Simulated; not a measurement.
# As2Se6, PBE: a self-consistent calculation at fixed positions

Program: an electronic-structure code (development build), plane waves with its own PAW datasets. The cell is a known structure type with other elements put in, at an estimated volume. It was generated, and needn't be a real material.

## Input

Lengths are in Å, energies in eV and positions fractional. Keys for the starting density, mixing and convergence are left out.

```yaml
crystal:
  lattice:
    - [6.913026, 0.0, 0.0]
    - [0.0, 6.913026, 0.0]
    - [0.0, 0.0, 4.03335]
  atoms:
    - { symbol: As, position: [0.0, 0.0, 0.0] }
    - { symbol: As, position: [0.5, 0.5, 0.0] }
    - { symbol: Se, position: [0.19189, 0.69189, 0.48317] }
    - { symbol: Se, position: [0.69189, 0.80811, 0.51683] }
    - { symbol: Se, position: [0.80811, 0.30811, 0.48317] }
    - { symbol: Se, position: [0.30811, 0.19189, 0.51683] }
    - { symbol: Se, position: [0.0, 0.5, 0.17332] }
    - { symbol: Se, position: [0.5, 0.0, 0.82668] }
kpoints:
  mp_grid: { grid: [3, 3, 5], shift: [0.5, 0.5, 0.0] }
magnetization:
  spin_polarized: false
scf:
  occupations: { method: gaussian, width: 0.0175 }
  lower_state_search: "off"
hamiltonian:
  pseudopotentials: { kind: paw }
  xc: pbe
total_charge: 1
basis:
  ecutwfc: 420
```

## Result

- Free energy: -42531.2237 eV per cell, -5316.4030 eV per atom (its zero depends on the PAW datasets)
- Energy extrapolated to zero smearing: -42531.2224 eV per cell
- Valence electrons: 125
- k-points at the start of the run: 9
- Spin: not polarised

Electrons near each atom are the smooth valence density's integral over a sphere (radii in Å: As 1.40, Se 1.40). The spheres may overlap, only waves up to 11 Å⁻¹ are summed, and the values aren't ionic charges.

| Atom | Electrons |
|---|---|
| As 1 | 13.33 |
| As 2 | 13.33 |
| Se 3 | 14.84 |
| Se 4 | 14.84 |
| Se 5 | 14.84 |
| Se 6 | 14.84 |
| Se 7 | 15.05 |
| Se 8 | 15.05 |

Long-wave Fourier components of the smooth valence density, as its integral over the cell times exp(-iG·r), in electrons:

| h k l | d, Å | Re | Im |
|---|---|---|---|
| 1 1 0 | 4.888 | -8.90 | 0.00 |
| 1 -1 0 | 4.888 | -8.90 | 0.00 |
| 0 0 1 | 4.033 | -15.3 | 0.00 |
| 0 1 1 | 3.484 | 0.00 | 22.5 |
| 0 1 -1 | 3.484 | 0.00 | -22.5 |
| 1 0 1 | 3.484 | 0.00 | -22.5 |
| 1 0 -1 | 3.484 | 0.00 | 22.5 |
| 0 2 0 | 3.457 | 9.88 | 0.00 |
| 2 0 0 | 3.457 | 9.88 | 0.00 |
| 1 1 1 | 3.111 | 15.5 | -4.16 |
| 1 1 -1 | 3.111 | 15.5 | 4.16 |
| 1 -1 1 | 3.111 | 15.5 | 4.16 |
| 1 -1 -1 | 3.111 | 15.5 | -4.16 |
| 1 2 0 | 3.092 | -27.4 | 0.00 |

This state isn't known to be the ground state.
